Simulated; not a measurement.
# Sn2Zr6, a composed functional: a self-consistent calculation at fixed positions

Program: an electronic-structure code (development build), plane waves with its own PAW datasets. The cell is strained, with displaced atoms. It was generated, and needn't be a real material.

## Input

Lengths are in Å, energies in eV and positions fractional. Keys for the starting density, mixing and convergence are left out.

```yaml
crystal:
  lattice:
    - [5.51264, 0.132976, -0.048699]
    - [0.132976, 5.682822, -0.127909]
    - [-0.048699, -0.127909, 5.421054]
  atoms:
    - { symbol: Sn, position: [0.001836, 0.00385, 0.996059] }
    - { symbol: Sn, position: [0.49496, 0.483565, 0.518967] }
    - { symbol: Zr, position: [0.250207, 0.997963, 0.507375] }
    - { symbol: Zr, position: [0.487598, 0.73818, 0.980079] }
    - { symbol: Zr, position: [0.739842, 0.007634, 0.502636] }
    - { symbol: Zr, position: [0.500614, 0.256882, 0.004375] }
    - { symbol: Zr, position: [0.011874, 0.504428, 0.746399] }
    - { symbol: Zr, position: [0.973636, 0.481904, 0.23748] }
kpoints:
  mp_grid: { grid: [3, 3, 4], shift: [0.0, 0.0, 0.5] }
magnetization:
  spin_polarized: false
scf:
  occupations: { method: gaussian, width: 0.0102 }
  lower_state_search: "off"
hamiltonian:
  pseudopotentials: { kind: paw }
  xc:
    exchange: { pbe: { weight: 1.0, kappa: 1.017, mu: 0.2193 } }
    correlation: pbe
basis:
  ecutwfc: 420
```

## Result

- Free energy: -37176.1874 eV per cell, -4647.0234 eV per atom (its zero depends on the PAW datasets)
- Energy extrapolated to zero smearing: -37176.1873 eV per cell
- Valence electrons: 100
- k-points at the start of the run: 18
- Spin: not polarised

Electrons near each atom are the smooth valence density's integral over a sphere (radii in Å: Sn 1.40, Zr 1.40). The spheres may overlap, only waves up to 11 Å⁻¹ are summed, and the values aren't ionic charges.

| Atom | Electrons |
|---|---|
| Sn 1 | 12.50 |
| Sn 2 | 12.55 |
| Zr 3 | 10.21 |
| Zr 4 | 10.18 |
| Zr 5 | 10.20 |
| Zr 6 | 10.20 |
| Zr 7 | 10.25 |
| Zr 8 | 10.22 |

Long-wave Fourier components of the smooth valence density, as its integral over the cell times exp(-iG·r), in electrons:

| h k l | d, Å | Re | Im |
|---|---|---|---|
| 0 1 0 | 5.673 | -1.02 | -2.72 |
| 1 0 0 | 5.508 | -0.74 | -0.38 |
| 0 0 1 | 5.416 | 0.55 | 3.25 |
| 1 1 0 | 4.048 | 6.21 | -0.30 |
| 0 1 -1 | 4.010 | 5.12 | 1.52 |
| 1 0 -1 | 3.893 | 3.12 | 1.34 |
| 1 -1 0 | 3.862 | 3.67 | -0.67 |
| 0 1 1 | 3.832 | 0.80 | 0.32 |
| 1 0 1 | 3.831 | 7.49 | -1.84 |
| 1 1 -1 | 3.314 | 2.57 | -2.68 |
| 1 1 1 | 3.175 | -0.30 | -0.39 |
| 1 -1 1 | 3.174 | -0.60 | 1.86 |
| 1 -1 -1 | 3.116 | 2.05 | -0.51 |
| 0 2 0 | 2.837 | 26.7 | 1.42 |

This state isn't known to be the ground state.
